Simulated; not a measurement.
# NaO3Fe2, HSE06: a self-consistent calculation at fixed positions

Program: an electronic-structure code (development build), plane waves with its own PAW datasets. The cell is strained, with displaced atoms. It was generated, and needn't be a real material.

## Input

Lengths are in Å, energies in eV and positions fractional. Keys for the starting density, mixing and convergence are left out.

```yaml
crystal:
  lattice:
    - [3.09909, -0.080569, 0.037879]
    - [-1.61932, 2.668903, -0.00838]
    - [0.096693, 0.031125, 7.476783]
  atoms:
    - { symbol: Na, position: [0.992847, 0.991982, 0.503124] }
    - { symbol: O, position: [0.327912, 0.655979, 0.66422] }
    - { symbol: O, position: [0.68282, 0.341943, 0.334314] }
    - { symbol: O, position: [0.054014, 0.037673, 0.992733] }
    - { symbol: Fe, position: [0.296676, 0.651034, 0.171982], spin: 4.0 }
    - { symbol: Fe, position: [0.672291, 0.328629, 0.831741], spin: 4.0 }
kpoints:
  mp_grid: { grid: [4, 4, 1], shift: [0, 0, 0] }
magnetization:
  spin_polarized: true
scf:
  occupations: { method: fermi_dirac }
hamiltonian:
  pseudopotentials: { kind: paw }
  xc: hse06
basis:
  ecutwfc: 420
```

## Result

The hybrid ran on the mesh above. Its free energy and density were then corrected to a 7×7×3 mesh, by adding the change that a PBE run showed between the two meshes.

- Free energy: -12147.0822 eV per cell, -2024.5137 eV per atom (its zero depends on the PAW datasets)
- Valence electrons: 59
- k-points at the start of the run: 10
- Spin: collinear
- Total spin moment of the cell: about 9.0 μB

Electrons near each atom are the smooth valence density's integral over a sphere (radii in Å: Na 1.40, O 0.95, Fe 1.40). The spheres may overlap, only waves up to 11 Å⁻¹ are summed, and the values aren't ionic charges. The spin moments are the program's own, from other spheres that don't overlap.

| Atom | Electrons | Spin moment, μB |
|---|---|---|
| Na 1 | 9.06 | 0.00 |
| O 2 | 5.69 | 0.35 |
| O 3 | 5.70 | 0.31 |
| O 4 | 5.75 | 0.29 |
| Fe 5 | 15.32 | 3.66 |
| Fe 6 | 15.34 | 3.79 |

Long-wave Fourier components of the smooth valence density, as its integral over the cell times exp(-iG·r), in electrons:

| h k l | d, Å | Re | Im |
|---|---|---|---|
| 0 0 1 | 7.475 | 5.63 | 0.21 |
| 0 0 2 | 3.737 | -6.00 | 0.40 |
| 1 -1 0 | 2.730 | -6.07 | -0.70 |
| 0 1 0 | 2.626 | -5.22 | -1.37 |
| 1 0 0 | 2.607 | -1.28 | -1.71 |
| 1 -1 1 | 2.579 | 2.64 | 0.28 |
| 1 -1 -1 | 2.550 | -14.5 | -1.98 |
| 0 0 3 | 2.492 | -14.4 | 1.71 |
| 0 1 1 | 2.485 | 3.97 | -0.43 |
| 1 0 1 | 2.482 | -14.3 | -3.23 |
| 0 1 -1 | 2.470 | -14.5 | -3.03 |
| 1 0 -1 | 2.442 | 5.56 | -0.32 |
| 1 -1 2 | 2.223 | 34.5 | -0.32 |
| 1 -1 -2 | 2.186 | -1.21 | -0.78 |

This state isn't known to be the ground state. A hybrid can settle in a wrong state on a partly filled d or f shell, so these values are doubtful.
